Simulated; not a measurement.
# CdRu, r2SCAN: a self-consistent calculation at fixed positions

Program: an electronic-structure code (development build), plane waves with its own PAW datasets. The cell is a known structure type with other elements put in, then strained and with its atoms displaced. It was generated, and needn't be a real material.

## Input

Lengths are in Å, energies in eV and positions fractional. Keys for the starting density, mixing and convergence are left out.

```yaml
crystal:
  lattice:
    - [3.457518, 0.032694, -0.070609]
    - [0.032694, 3.407069, -0.007948]
    - [-0.070609, -0.007948, 3.395288]
  atoms:
    - { symbol: Cd, position: [0.471819, 0.544614, 0.52148] }
    - { symbol: Ru, position: [0.925395, 0.01089, 0.048303] }
kpoints:
  mp_grid: { grid: [5, 5, 5], shift: [0.5, 0.0, 0.0] }
magnetization:
  spin_polarized: false
scf:
  occupations: { method: fermi_dirac }
  lower_state_search: "off"
hamiltonian:
  pseudopotentials: { kind: paw }
  xc: r2scan
basis:
  ecutwfc: 500
```

## Result

- Free energy: -14157.1711 eV per cell, -7078.5856 eV per atom (its zero depends on the PAW datasets)
- Energy extrapolated to zero smearing: -14157.1033 eV per cell
- Valence electrons: 36
- k-points at the start of the run: 63
- Spin: not polarised

Electrons near each atom are the smooth valence density's integral over a sphere (radii in Å: Cd 1.40, Ru 1.40). The spheres may overlap, only waves up to 11 Å⁻¹ are summed, and the values aren't ionic charges.

| Atom | Electrons |
|---|---|
| Cd 1 | 18.78 |
| Ru 2 | 14.75 |

Long-wave Fourier components of the smooth valence density, as its integral over the cell times exp(-iG·r), in electrons:

| h k l | d, Å | Re | Im |
|---|---|---|---|
| 1 0 0 | 3.455 | -4.79 | 2.33 |
| 0 1 0 | 3.407 | -3.30 | 3.31 |
| 0 0 1 | 3.393 | -4.20 | -1.25 |
| 1 0 -1 | 2.472 | 16.6 | 9.01 |
| 1 1 0 | 2.449 | 18.5 | 1.83 |
| 0 1 -1 | 2.409 | 18.6 | 0.14 |
| 1 -1 0 | 2.403 | 16.6 | 8.84 |
| 0 1 1 | 2.399 | 17.3 | -7.28 |
| 1 0 1 | 2.373 | 18.4 | 1.69 |
| 1 1 -1 | 2.017 | -4.84 | 3.52 |
| 1 -1 -1 | 1.985 | -3.77 | -0.84 |
| 1 1 1 | 1.956 | -3.17 | 2.66 |
| 1 -1 1 | 1.938 | -3.07 | -1.54 |
| 2 0 0 | 1.727 | 9.69 | 6.18 |

This state isn't known to be the ground state.
